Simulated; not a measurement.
# Ca2Ni2Ge2H2, r2SCAN: a self-consistent calculation at fixed positions

Program: an electronic-structure code (development build), plane waves with its own PAW datasets. The cell is strained, with displaced atoms. It was generated, and needn't be a real material.

## Input

Lengths are in Å, energies in eV and positions fractional. Keys for the starting density, mixing and convergence are left out.

```yaml
crystal:
  lattice:
    - [3.891794, 0.147653, -0.053615]
    - [0.147653, 3.90955, -0.092846]
    - [-0.104021, -0.180136, 7.721473]
  atoms:
    - { symbol: Ca, position: [0.250095, 0.258454, 0.160362] }
    - { symbol: Ca, position: [0.740894, 0.745831, 0.836615] }
    - { symbol: Ni, position: [0.763576, 0.248142, 0.500302] }
    - { symbol: Ni, position: [0.25087, 0.77712, 0.49237] }
    - { symbol: Ge, position: [0.243514, 0.224759, 0.652065] }
    - { symbol: Ge, position: [0.750023, 0.749659, 0.348149] }
    - { symbol: H, position: [0.7375, 0.252927, 0.010008] }
    - { symbol: H, position: [0.256772, 0.764051, 0.003242] }
kpoints:
  mp_grid: { grid: [5, 5, 3], shift: [0.0, 0.5, 0.0] }
magnetization:
  spin_polarized: false
scf:
  occupations: { method: fermi_dirac }
  lower_state_search: "off"
hamiltonian:
  pseudopotentials: { kind: paw }
  xc: r2scan
basis:
  ecutwfc: 500
```

## Result

- Free energy: -23975.5545 eV per cell, -2996.9443 eV per atom (its zero depends on the PAW datasets)
- Energy extrapolated to zero smearing: -23975.5093 eV per cell
- Valence electrons: 86
- k-points at the start of the run: 38
- Spin: not polarised

Electrons near each atom are the smooth valence density's integral over a sphere (radii in Å: Ca 1.40, Ni 1.38, Ge 1.40, H 0.66). The spheres may overlap, only waves up to 11 Å⁻¹ are summed, and the values aren't ionic charges.

| Atom | Electrons |
|---|---|
| Ca 1 | 8.52 |
| Ca 2 | 8.48 |
| Ni 3 | 18.11 |
| Ni 4 | 18.21 |
| Ge 5 | 13.52 |
| Ge 6 | 13.43 |
| H 7 | 0.67 |
| H 8 | 0.67 |

Long-wave Fourier components of the smooth valence density, as its integral over the cell times exp(-iG·r), in electrons:

| h k l | d, Å | Re | Im |
|---|---|---|---|
| 0 0 1 | 7.713 | -38.1 | -0.78 |
| 0 1 0 | 3.898 | 4.00 | -0.09 |
| 1 0 0 | 3.883 | 1.16 | -0.07 |
| 0 0 2 | 3.857 | 18.5 | 1.12 |
| 0 1 -1 | 3.545 | -10.9 | -1.37 |
| 1 0 -1 | 3.503 | -7.48 | -0.14 |
| 1 0 1 | 3.434 | 4.04 | -0.05 |
| 0 1 1 | 3.417 | 3.23 | 1.41 |
| 1 1 0 | 2.860 | -1.43 | -5.45 |
| 0 1 -2 | 2.806 | 30.4 | 0.62 |
| 1 0 -2 | 2.770 | 26.4 | 0.48 |
| 1 1 -1 | 2.728 | -21.2 | 4.74 |
| 1 0 2 | 2.703 | -23.9 | -0.74 |
| 0 1 2 | 2.681 | -25.2 | -1.46 |

This state isn't known to be the ground state.
